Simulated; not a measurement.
# Bi2Se4Pb, PBE: a self-consistent calculation at fixed positions

Program: an electronic-structure code (development build), plane waves with its own PAW datasets. The cell is a known structure type with other elements put in, then strained and with its atoms displaced. It was generated, and needn't be a real material.

## Input

Lengths are in Å, energies in eV and positions fractional. Keys for the starting density, mixing and convergence are left out.

```yaml
crystal:
  lattice:
    - [-0.011789, 5.989759, -0.001428]
    - [5.990525, -0.011789, -0.000617]
    - [2.989985, 2.990413, -5.99932]
  atoms:
    - { symbol: Bi, position: [0.488433, 0.482064, 0.001367] }
    - { symbol: Bi, position: [0.219972, 0.739579, 0.508197] }
    - { symbol: Se, position: [0.85779, 0.262989, 0.803088] }
    - { symbol: Se, position: [0.680239, 0.628783, 0.228631] }
    - { symbol: Se, position: [0.349779, 0.952431, 0.769711] }
    - { symbol: Se, position: [0.093775, 0.105868, 0.311025] }
    - { symbol: Pb, position: [0.721753, 0.227393, 0.475657] }
kpoints:
  mp_grid: { grid: [4, 4, 3], shift: [0.0, 0.0, 0.0] }
magnetization:
  spin_polarized: false
scf:
  occupations: { method: fermi_dirac }
  lower_state_search: "off"
hamiltonian:
  pseudopotentials: { kind: paw }
  xc: pbe
basis:
  ecutwfc: 420
```

## Result

- Free energy: -58572.8229 eV per cell, -8367.5461 eV per atom (its zero depends on the PAW datasets)
- Energy extrapolated to zero smearing: -58572.7691 eV per cell
- Valence electrons: 108
- k-points at the start of the run: 26
- Spin: not polarised

Electrons near each atom are the smooth valence density's integral over a sphere (radii in Å: Bi 1.40, Se 1.40, Pb 1.40). The spheres may overlap, only waves up to 11 Å⁻¹ are summed, and the values aren't ionic charges.

| Atom | Electrons |
|---|---|
| Bi 1 | 12.74 |
| Bi 2 | 12.83 |
| Se 3 | 14.92 |
| Se 4 | 15.08 |
| Se 5 | 15.12 |
| Se 6 | 15.42 |
| Pb 7 | 12.43 |

Long-wave Fourier components of the smooth valence density, as its integral over the cell times exp(-iG·r), in electrons:

| h k l | d, Å | Re | Im |
|---|---|---|---|
| 0 0 1 | 5.998 | -8.36 | -0.87 |
| 1 0 1 | 5.360 | -6.78 | 2.54 |
| 0 1 1 | 5.360 | -7.72 | 9.66 |
| 0 1 0 | 5.359 | 2.68 | -8.84 |
| 1 0 0 | 5.358 | -5.23 | 2.90 |
| 1 -1 0 | 4.244 | -5.71 | -5.72 |
| 1 1 1 | 4.227 | -11.1 | -0.54 |
| 1 -1 1 | 3.465 | 16.9 | -38.7 |
| 1 -1 -1 | 3.464 | 21.1 | 41.6 |
| 1 1 2 | 3.456 | 35.7 | 51.9 |
| 1 1 0 | 3.455 | 29.8 | -35.2 |
| 1 0 2 | 3.326 | -9.09 | 5.42 |
| 0 1 2 | 3.326 | -0.08 | 13.8 |
| 0 1 -1 | 3.326 | -20.1 | -10.6 |

This state isn't known to be the ground state.
